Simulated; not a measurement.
# Ti6Tl2, LDA with spin-orbit coupling: a self-consistent calculation at fixed positions

Program: an electronic-structure code (development build), plane waves with its own PAW datasets. The cell is a known structure type with other elements put in, at an estimated volume. It was generated, and needn't be a real material.

## Input

Lengths are in Å, energies in eV and positions fractional. Keys for the starting density, mixing and convergence are left out.

```yaml
crystal:
  lattice:
    - [5.22486531, 0.0, 0.0]
    - [0.0, 5.22486531, 0.0]
    - [0.0, 0.0, 5.22486531]
  atoms:
    - { symbol: Ti, position: [0.25, 0.0, 0.5], spin: 1, spin_axis: [0.0, 0.0, 1.0] }
    - { symbol: Ti, position: [0.5, 0.75, 0.0], spin: 1, spin_axis: [0.0, 0.0, 1.0] }
    - { symbol: Ti, position: [0.75, 0.0, 0.5], spin: 1, spin_axis: [0.0, 0.0, 1.0] }
    - { symbol: Ti, position: [0.5, 0.25, 0.0], spin: 1, spin_axis: [0.0, 0.0, 1.0] }
    - { symbol: Ti, position: [0.0, 0.5, 0.75], spin: 1, spin_axis: [0.0, 0.0, 1.0] }
    - { symbol: Ti, position: [0.0, 0.5, 0.25], spin: 1, spin_axis: [0.0, 0.0, 1.0] }
    - { symbol: Tl, position: [0.0, 0.0, 0.0] }
    - { symbol: Tl, position: [0.5, 0.5, 0.5] }
kpoints:
  mp_grid: { grid: [4, 4, 4], shift: [0.5, 0.5, 0.5] }
magnetization:
  noncollinear: true
  spin_orbit: true
scf:
  occupations: { method: fermi_dirac }
hamiltonian:
  pseudopotentials: { kind: paw_fr }
  xc: lda
basis:
  ecutwfc: 420
```

## Result

- Free energy: -37065.0012 eV per cell, -4633.1251 eV per atom (its zero depends on the PAW datasets)
- Energy extrapolated to zero smearing: -37064.8409 eV per cell
- Valence electrons: 98
- k-points at the start of the run: 6
- Spin: spinor wavefunctions, with every site's spin moment under 0.01 μB

Electrons near each atom are the smooth valence density's integral over a sphere (radii in Å: Ti 1.40, Tl 1.40). The spheres may overlap, only waves up to 11 Å⁻¹ are summed, and the values aren't ionic charges.

| Atom | Electrons |
|---|---|
| Ti 1 | 10.93 |
| Ti 2 | 10.93 |
| Ti 3 | 10.93 |
| Ti 4 | 10.93 |
| Ti 5 | 10.93 |
| Ti 6 | 10.93 |
| Tl 7 | 11.72 |
| Tl 8 | 11.72 |

Long-wave Fourier components of the smooth valence density, as its integral over the cell times exp(-iG·r), in electrons:

| h k l | d, Å | Re | Im |
|---|---|---|---|
| 0 1 1 | 3.695 | -0.14 | 0.00 |
| 0 1 -1 | 3.695 | -0.14 | 0.00 |
| 1 0 1 | 3.695 | -0.14 | 0.00 |
| 1 0 -1 | 3.695 | -0.14 | 0.00 |
| 1 1 0 | 3.695 | -0.14 | 0.00 |
| 1 -1 0 | 3.695 | -0.14 | 0.00 |
| 0 0 2 | 2.612 | 24.8 | 0.00 |
| 0 2 0 | 2.612 | 24.8 | 0.00 |
| 2 0 0 | 2.612 | 24.8 | 0.00 |
| 0 1 2 | 2.337 | 23.0 | 0.00 |
| 0 1 -2 | 2.337 | 23.0 | 0.00 |
| 0 2 1 | 2.337 | -23.0 | 0.00 |
| 0 2 -1 | 2.337 | -23.0 | 0.00 |
| 1 0 2 | 2.337 | -23.0 | 0.00 |

This state isn't known to be the ground state.
